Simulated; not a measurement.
# Fe4As4, PBE: a self-consistent calculation at fixed positions

Program: an electronic-structure code (development build), plane waves with its own PAW datasets. The cell is strained, with displaced atoms. It was generated, and needn't be a real material.

## Input

Lengths are in Å, energies in eV and positions fractional. Keys for the starting density, mixing and convergence are left out.

```yaml
crystal:
  lattice:
    - [5.046058, 0.004428, -0.091365]
    - [0.004905, 6.08065, 0.024108]
    - [-0.056618, 0.013487, 3.306832]
  atoms:
    - { symbol: Fe, position: [0.033784, 0.210908, 0.267468] }
    - { symbol: Fe, position: [0.994418, 0.792917, 0.738858] }
    - { symbol: Fe, position: [0.473818, 0.720084, 0.776384] }
    - { symbol: Fe, position: [0.539031, 0.309816, 0.23006] }
    - { symbol: As, position: [0.225929, 0.575429, 0.248374] }
    - { symbol: As, position: [0.785869, 0.408148, 0.703565] }
    - { symbol: As, position: [0.261339, 0.045621, 0.685402] }
    - { symbol: As, position: [0.710053, 0.917558, 0.240589] }
kpoints:
  mp_grid: { grid: [4, 3, 5], shift: [0.5, 0.5, 0.5] }
magnetization:
  spin_polarized: false
scf:
  occupations: { method: fermi_dirac }
  lower_state_search: "off"
hamiltonian:
  pseudopotentials: { kind: paw }
  xc: pbe
basis:
  ecutwfc: 420
```

## Result

- Free energy: -37345.4620 eV per cell, -4668.1828 eV per atom (its zero depends on the PAW datasets)
- Energy extrapolated to zero smearing: -37345.3375 eV per cell
- Valence electrons: 124
- k-points at the start of the run: 30
- Spin: not polarised

Electrons near each atom are the smooth valence density's integral over a sphere (radii in Å: Fe 1.40, As 1.40). The spheres may overlap, only waves up to 11 Å⁻¹ are summed, and the values aren't ionic charges.

| Atom | Electrons |
|---|---|
| Fe 1 | 16.65 |
| Fe 2 | 16.68 |
| Fe 3 | 16.64 |
| Fe 4 | 16.55 |
| As 5 | 14.71 |
| As 6 | 14.80 |
| As 7 | 15.05 |
| As 8 | 14.57 |

Long-wave Fourier components of the smooth valence density, as its integral over the cell times exp(-iG·r), in electrons:

| h k l | d, Å | Re | Im |
|---|---|---|---|
| 0 1 0 | 6.080 | 0.68 | 2.32 |
| 1 0 0 | 5.044 | 0.99 | -1.91 |
| 1 1 0 | 3.886 | 11.1 | -4.41 |
| 1 -1 0 | 3.878 | 2.08 | 0.55 |
| 0 0 1 | 3.305 | -5.23 | -1.32 |
| 0 2 0 | 3.040 | -15.8 | 8.47 |
| 0 1 1 | 2.914 | -28.5 | 7.37 |
| 0 1 -1 | 2.894 | 23.7 | 0.65 |
| 1 0 -1 | 2.810 | -7.06 | -0.73 |
| 1 0 1 | 2.721 | -4.12 | 4.25 |
| 1 2 0 | 2.606 | -32.5 | -6.90 |
| 1 -2 0 | 2.602 | 30.4 | 0.10 |
| 1 -1 -1 | 2.557 | -27.9 | 10.1 |
| 1 1 -1 | 2.545 | -26.9 | 2.99 |

This state isn't known to be the ground state.
